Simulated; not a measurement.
# GeCu2Lu4Hg, r2SCAN: a self-consistent calculation at fixed positions

Program: an electronic-structure code (development build), plane waves with its own PAW datasets. The cell is a known structure type with other elements put in, at an estimated volume. It was generated, and needn't be a real material.

## Input

Lengths are in Å, energies in eV and positions fractional. Keys for the starting density, mixing and convergence are left out.

```yaml
crystal:
  lattice:
    - [0.0, 5.743215, 0.0]
    - [5.743215, 0.0, 0.0]
    - [2.871607, 2.871607, -5.521857]
  atoms:
    - { symbol: Ge, position: [0.5, 0.5, 0.0] }
    - { symbol: Cu, position: [0.25, 0.75, 0.5] }
    - { symbol: Cu, position: [0.75, 0.25, 0.5] }
    - { symbol: Lu, position: [0.4042, 0.4042, 0.7326] }
    - { symbol: Lu, position: [0.5958, 0.1368, 0.2674] }
    - { symbol: Lu, position: [0.8632, 0.8632, 0.7326] }
    - { symbol: Lu, position: [0.1368, 0.5958, 0.2674] }
    - { symbol: Hg, position: [0.0, 0.0, 0.0] }
kpoints:
  mp_grid: { grid: [4, 4, 3], shift: [0.0, 0.0, 0.5] }
magnetization:
  spin_polarized: false
scf:
  occupations: { method: gaussian, width: 0.067 }
  lower_state_search: "off"
hamiltonian:
  pseudopotentials: { kind: paw }
  xc: r2scan
basis:
  ecutwfc: 500
```

## Result

- Free energy: -90360.7482 eV per cell, -11295.0935 eV per atom (its zero depends on the PAW datasets)
- Energy extrapolated to zero smearing: -90360.7407 eV per cell
- Valence electrons: 172
- k-points at the start of the run: 17
- Spin: not polarised

Electrons near each atom are the smooth valence density's integral over a sphere (radii in Å: Ge 1.40, Cu 1.40, Lu 1.40, Hg 1.40). The spheres may overlap, only waves up to 11 Å⁻¹ are summed, and the values aren't ionic charges.

| Atom | Electrons |
|---|---|
| Ge 1 | 13.84 |
| Cu 2 | 18.98 |
| Cu 3 | 18.98 |
| Lu 4 | 23.21 |
| Lu 5 | 23.21 |
| Lu 6 | 23.21 |
| Lu 7 | 23.21 |
| Hg 8 | 18.92 |

Long-wave Fourier components of the smooth valence density, as its integral over the cell times exp(-iG·r), in electrons:

| h k l | d, Å | Re | Im |
|---|---|---|---|
| 0 0 1 | 5.522 | -14.8 | 0.00 |
| 0 1 0 | 5.095 | -2.83 | 0.00 |
| 0 1 1 | 5.095 | -2.84 | 0.00 |
| 1 0 0 | 5.095 | -2.83 | 0.00 |
| 1 0 1 | 5.095 | -2.84 | 0.00 |
| 1 1 1 | 4.061 | -4.62 | 0.00 |
| 1 -1 0 | 4.061 | -4.62 | 0.00 |
| 1 1 2 | 3.272 | 53.9 | -70.3 |
| 1 1 0 | 3.272 | 53.9 | 70.3 |
| 1 -1 1 | 3.272 | 53.9 | 70.3 |
| 1 -1 -1 | 3.272 | 53.9 | -70.3 |
| 0 1 2 | 3.099 | 10.0 | 0.00 |
| 0 1 -1 | 3.099 | 10.0 | 0.00 |
| 1 0 2 | 3.099 | 10.0 | 0.00 |

This state isn't known to be the ground state.
